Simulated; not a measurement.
# Pt4Y2, PBE: a self-consistent calculation at fixed positions

Program: an electronic-structure code (development build), plane waves with its own PAW datasets. The cell is a crystal's, with a point defect. It was generated, and needn't be a real material.

## Input

Lengths are in Å, energies in eV and positions fractional. Keys for the starting density, mixing and convergence are left out.

```yaml
crystal:
  lattice:
    - [-0.03037, 3.785178, 3.856138]
    - [3.77499, -0.007674, 3.833442]
    - [3.796377, 3.783869, -0.029061]
  atoms:
    - { symbol: Pt, position: [0.97979, 0.010389, 0.990078] }
    - { symbol: "Y", position: [0.221359, 0.284206, 0.267938] }
    - { symbol: Pt, position: [0.672862, 0.648542, 0.596353] }
    - { symbol: Pt, position: [0.110422, 0.600752, 0.642757] }
    - { symbol: "Y", position: [0.645611, 0.612722, 0.121887] }
    - { symbol: Pt, position: [0.62251, 0.108408, 0.681932] }
kpoints:
  mp_grid: { grid: [4, 4, 4], shift: [0.5, 0.5, 0.0] }
magnetization:
  spin_polarized: false
scf:
  occupations: { method: fermi_dirac }
  lower_state_search: "off"
hamiltonian:
  pseudopotentials: { kind: paw }
  xc: pbe
basis:
  ecutwfc: 420
```

## Result

- Free energy: -57792.9433 eV per cell, -9632.1572 eV per atom (its zero depends on the PAW datasets)
- Energy extrapolated to zero smearing: -57792.8958 eV per cell
- Valence electrons: 94
- k-points at the start of the run: 32
- Spin: not polarised

Electrons near each atom are the smooth valence density's integral over a sphere (radii in Å: Pt 1.40, Y 1.40). The spheres may overlap, only waves up to 11 Å⁻¹ are summed, and the values aren't ionic charges.

| Atom | Electrons |
|---|---|
| Pt 1 | 16.82 |
| Y 2 | 8.93 |
| Pt 3 | 17.28 |
| Pt 4 | 17.28 |
| Y 5 | 9.42 |
| Pt 6 | 17.17 |

Long-wave Fourier components of the smooth valence density, as its integral over the cell times exp(-iG·r), in electrons:

| h k l | d, Å | Re | Im |
|---|---|---|---|
| 1 0 0 | 4.427 | 4.97 | 13.7 |
| 0 0 1 | 4.425 | -7.58 | 20.2 |
| 0 1 0 | 4.392 | -1.94 | 7.47 |
| 1 1 1 | 4.380 | 1.32 | -7.55 |
| 1 1 0 | 3.859 | -4.40 | 8.24 |
| 0 1 1 | 3.801 | 10.4 | -4.65 |
| 1 0 1 | 3.788 | 1.29 | -3.53 |
| 1 0 -1 | 2.726 | 17.8 | -0.19 |
| 0 1 -1 | 2.706 | 19.5 | -6.85 |
| 2 1 1 | 2.701 | 10.4 | 2.76 |
| 1 2 1 | 2.690 | 9.37 | 7.07 |
| 1 -1 0 | 2.686 | 8.44 | 2.63 |
| 1 1 2 | 2.680 | 17.3 | -3.75 |
| 1 1 -1 | 2.329 | 24.5 | -4.20 |

This state isn't known to be the ground state.
